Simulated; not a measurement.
# Rb2TiCl6, a composed functional: a self-consistent calculation at fixed positions

Program: an electronic-structure code (development build), plane waves with its own PAW datasets. The cell is a known structure type with other elements put in, at an estimated volume. It was generated, and needn't be a real material.

## Input

Lengths are in Å, energies in eV and positions fractional. Keys for the starting density, mixing and convergence are left out.

```yaml
crystal:
  lattice:
    - [0.0, 5.036468, 5.036468]
    - [5.036468, 0.0, 5.036468]
    - [5.036468, 5.036468, 0.0]
  atoms:
    - { symbol: Rb, position: [0.25, 0.25, 0.25] }
    - { symbol: Rb, position: [0.75, 0.75, 0.75] }
    - { symbol: Ti, position: [0.0, 0.0, 0.0] }
    - { symbol: Cl, position: [0.2306, 0.7694, 0.2306] }
    - { symbol: Cl, position: [0.2306, 0.7694, 0.7694] }
    - { symbol: Cl, position: [0.7694, 0.2306, 0.7694] }
    - { symbol: Cl, position: [0.7694, 0.2306, 0.2306] }
    - { symbol: Cl, position: [0.2306, 0.2306, 0.7694] }
    - { symbol: Cl, position: [0.7694, 0.7694, 0.2306] }
kpoints:
  mp_grid: { grid: [3, 3, 3], shift: [0.0, 0.0, 0.0] }
magnetization:
  spin_polarized: false
scf:
  occupations: { method: fermi_dirac, width: 0.031 }
  lower_state_search: "off"
hamiltonian:
  pseudopotentials: { kind: paw }
  xc:
    exchange: { pbe: { weight: 1.0, kappa: 0.509, mu: 0.1427 } }
    correlation: pbe
basis:
  ecutwfc: 420
```

## Result

- Free energy: -15291.1345 eV per cell, -1699.0149 eV per atom (its zero depends on the PAW datasets)
- Energy extrapolated to zero smearing: -15291.1345 eV per cell
- Valence electrons: 72
- k-points at the start of the run: 4
- Spin: not polarised

Electrons near each atom are the smooth valence density's integral over a sphere (radii in Å: Rb 1.40, Ti 1.40, Cl 1.28). The spheres may overlap, only waves up to 11 Å⁻¹ are summed, and the values aren't ionic charges.

| Atom | Electrons |
|---|---|
| Rb 1 | 7.43 |
| Rb 2 | 7.43 |
| Ti 3 | 11.20 |
| Cl 4 | 6.22 |
| Cl 5 | 6.22 |
| Cl 6 | 6.22 |
| Cl 7 | 6.22 |
| Cl 8 | 6.22 |
| Cl 9 | 6.22 |

Long-wave Fourier components of the smooth valence density, as its integral over the cell times exp(-iG·r), in electrons:

| h k l | d, Å | Re | Im |
|---|---|---|---|
| 0 0 1 | 5.816 | 14.4 | 0.00 |
| 0 1 0 | 5.816 | 14.4 | 0.00 |
| 1 0 0 | 5.816 | 14.4 | 0.00 |
| 1 1 1 | 5.816 | 14.4 | 0.00 |
| 0 1 1 | 5.037 | 7.98 | 0.00 |
| 1 0 1 | 5.037 | 7.98 | 0.00 |
| 1 1 0 | 5.037 | 7.98 | 0.00 |
| 0 1 -1 | 3.561 | 9.97 | 0.00 |
| 1 0 -1 | 3.561 | 9.97 | 0.00 |
| 1 1 2 | 3.561 | 9.97 | 0.00 |
| 1 -1 0 | 3.561 | 9.97 | 0.00 |
| 1 2 1 | 3.561 | 9.97 | 0.00 |
| 2 1 1 | 3.561 | 9.97 | 0.00 |
| 0 1 2 | 3.037 | 6.34 | 0.00 |

This state isn't known to be the ground state.
